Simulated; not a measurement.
# Si6Cr10, PBE: a self-consistent calculation at fixed positions

Program: an electronic-structure code (development build), plane waves with its own PAW datasets. The cell is a crystal's, with a point defect. It was generated, and needn't be a real material.

## Input

Lengths are in Å, energies in eV and positions fractional. Keys for the starting density, mixing and convergence are left out.

```yaml
crystal:
  lattice:
    - [0.005036, -0.000822, 4.587563]
    - [4.535009, -4.538275, 2.299588]
    - [4.536833, 4.545135, -2.289605]
  atoms:
    - { symbol: Si, position: [0.255553, 0.990752, 0.001732] }
    - { symbol: Si, position: [0.759611, 0.004635, 0.99805] }
    - { symbol: Si, position: [0.66822, 0.502395, 0.838803] }
    - { symbol: Si, position: [0.158351, 0.162174, 0.488666] }
    - { symbol: Cr, position: [0.319892, 0.494308, 0.152675] }
    - { symbol: Si, position: [0.821267, 0.833529, 0.498546] }
    - { symbol: Cr, position: [0.204618, 0.849512, 0.293583] }
    - { symbol: Cr, position: [0.08322, 0.697981, 0.853107] }
    - { symbol: Cr, position: [0.785113, 0.140068, 0.70426] }
    - { symbol: Cr, position: [0.942541, 0.2988, 0.149351] }
    - { symbol: Si, position: [0.286411, 0.298891, 0.860776] }
    - { symbol: Cr, position: [0.43504, 0.841394, 0.702127] }
    - { symbol: Cr, position: [0.717961, 0.709405, 0.148177] }
    - { symbol: Cr, position: [0.584461, 0.137281, 0.293117] }
    - { symbol: Cr, position: [0.748456, 0.496471, 0.498405] }
    - { symbol: Cr, position: [0.246454, 0.503109, 0.497133] }
kpoints:
  mp_grid: { grid: [5, 3, 3], shift: [0.0, 0.0, 0.5] }
magnetization:
  spin_polarized: false
scf:
  occupations: { method: fermi_dirac }
  lower_state_search: "off"
hamiltonian:
  pseudopotentials: { kind: paw }
  xc: pbe
basis:
  ecutwfc: 420
```

## Result

- Free energy: -37594.2246 eV per cell, -2349.6390 eV per atom (its zero depends on the PAW datasets)
- Energy extrapolated to zero smearing: -37593.9836 eV per cell
- Valence electrons: 164
- k-points at the start of the run: 23
- Spin: not polarised

Electrons near each atom are the smooth valence density's integral over a sphere (radii in Å: Si 1.40, Cr 1.40). The spheres may overlap, only waves up to 11 Å⁻¹ are summed, and the values aren't ionic charges.

| Atom | Electrons |
|---|---|
| Si 1 | 4.47 |
| Si 2 | 4.48 |
| Si 3 | 4.02 |
| Si 4 | 3.95 |
| Cr 5 | 14.07 |
| Si 6 | 4.06 |
| Cr 7 | 13.92 |
| Cr 8 | 13.95 |
| Cr 9 | 13.88 |
| Cr 10 | 13.93 |
| Si 11 | 3.83 |
| Cr 12 | 13.86 |
| Cr 13 | 13.93 |
| Cr 14 | 13.91 |
| Cr 15 | 13.99 |
| Cr 16 | 13.99 |

Long-wave Fourier components of the smooth valence density, as the integral over the cell of the density times exp(-iG·r), in electrons:

| h k l | d, Å | Re | Im |
|---|---|---|---|
| 0 0 1 | 6.423 | -5.97 | -16.6 |
| 0 1 0 | 6.414 | -13.3 | 10.6 |
| 0 1 -1 | 4.541 | 10.9 | -4.03 |
| 0 1 1 | 4.536 | -4.41 | 13.4 |
| 1 1 0 | 4.098 | 11.6 | 5.55 |
| 1 1 -1 | 4.096 | -5.11 | -2.14 |
| 1 0 0 | 4.094 | -0.40 | 0.60 |
| 1 0 -1 | 4.090 | 12.3 | -3.65 |
| 0 0 2 | 3.212 | -20.9 | -16.1 |
| 0 2 0 | 3.207 | -3.75 | -4.70 |
| 1 1 1 | 3.043 | -4.88 | 6.69 |
| 1 0 1 | 3.043 | 5.84 | 1.59 |
| 1 2 0 | 3.042 | 11.4 | -10.8 |
| 1 2 -1 | 3.042 | -24.6 | -7.77 |

This state isn't known to be the ground state. Spin polarisation was switched off, and a magnetic state may lie much lower.
